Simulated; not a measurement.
# NCu2, r2SCAN: a self-consistent calculation at fixed positions

Program: an electronic-structure code (development build), plane waves with its own PAW datasets. The cell is a known structure type with other elements put in, at an estimated volume. It was generated, and needn't be a real material.

## Input

Lengths are in Å, energies in eV and positions fractional. Keys for the starting density, mixing and convergence are left out.

```yaml
crystal:
  lattice:
    - [0.0, 2.45646522, 2.45646522]
    - [2.45646522, 0.0, 2.45646522]
    - [2.45646522, 2.45646522, 0.0]
  atoms:
    - { symbol: "N", position: [0.0, 0.0, 0.0] }
    - { symbol: Cu, position: [0.25, 0.25, 0.25] }
    - { symbol: Cu, position: [0.75, 0.75, 0.75] }
kpoints:
  mp_grid: { grid: [6, 6, 6], shift: [0.0, 0.0, 0.0] }
magnetization:
  spin_polarized: false
scf:
  occupations: { method: fermi_dirac }
  lower_state_search: "off"
hamiltonian:
  pseudopotentials: { kind: paw }
  xc: r2scan
basis:
  ecutwfc: 500
```

## Result

- Free energy: -13645.0504 eV per cell, -4548.3501 eV per atom (its zero depends on the PAW datasets)
- Energy extrapolated to zero smearing: -13645.0148 eV per cell
- Valence electrons: 43
- k-points at the start of the run: 16
- Spin: not polarised

Electrons near each atom are the smooth valence density's integral over a sphere (radii in Å: N 1.02, Cu 1.40). The spheres may overlap, only waves up to 11 Å⁻¹ are summed, and the values aren't ionic charges.

| Atom | Electrons |
|---|---|
| N 1 | 4.80 |
| Cu 2 | 19.07 |
| Cu 3 | 19.07 |

Long-wave Fourier components of the smooth valence density, as its integral over the cell times exp(-iG·r), in electrons:

| h k l | d, Å | Re | Im |
|---|---|---|---|
| 0 1 0 | 2.837 | 3.21 | 0.00 |
| 1 0 0 | 2.837 | 3.21 | 0.00 |
| 1 1 1 | 2.837 | 3.21 | 0.00 |
| 0 0 1 | 2.837 | 3.21 | 0.00 |
| 0 1 1 | 2.457 | -23.5 | 0.00 |
| 1 0 1 | 2.457 | -23.5 | 0.00 |
| 1 1 0 | 2.457 | -23.5 | 0.00 |
| 1 -1 0 | 1.737 | 21.7 | 0.00 |
| 1 2 1 | 1.737 | 21.7 | 0.00 |
| 2 1 1 | 1.737 | 21.7 | 0.00 |
| 0 1 -1 | 1.737 | 21.7 | 0.00 |
| 1 0 -1 | 1.737 | 21.7 | 0.00 |
| 1 1 2 | 1.737 | 21.7 | 0.00 |
| 0 2 1 | 1.481 | 0.94 | 0.00 |

This state isn't known to be the ground state.
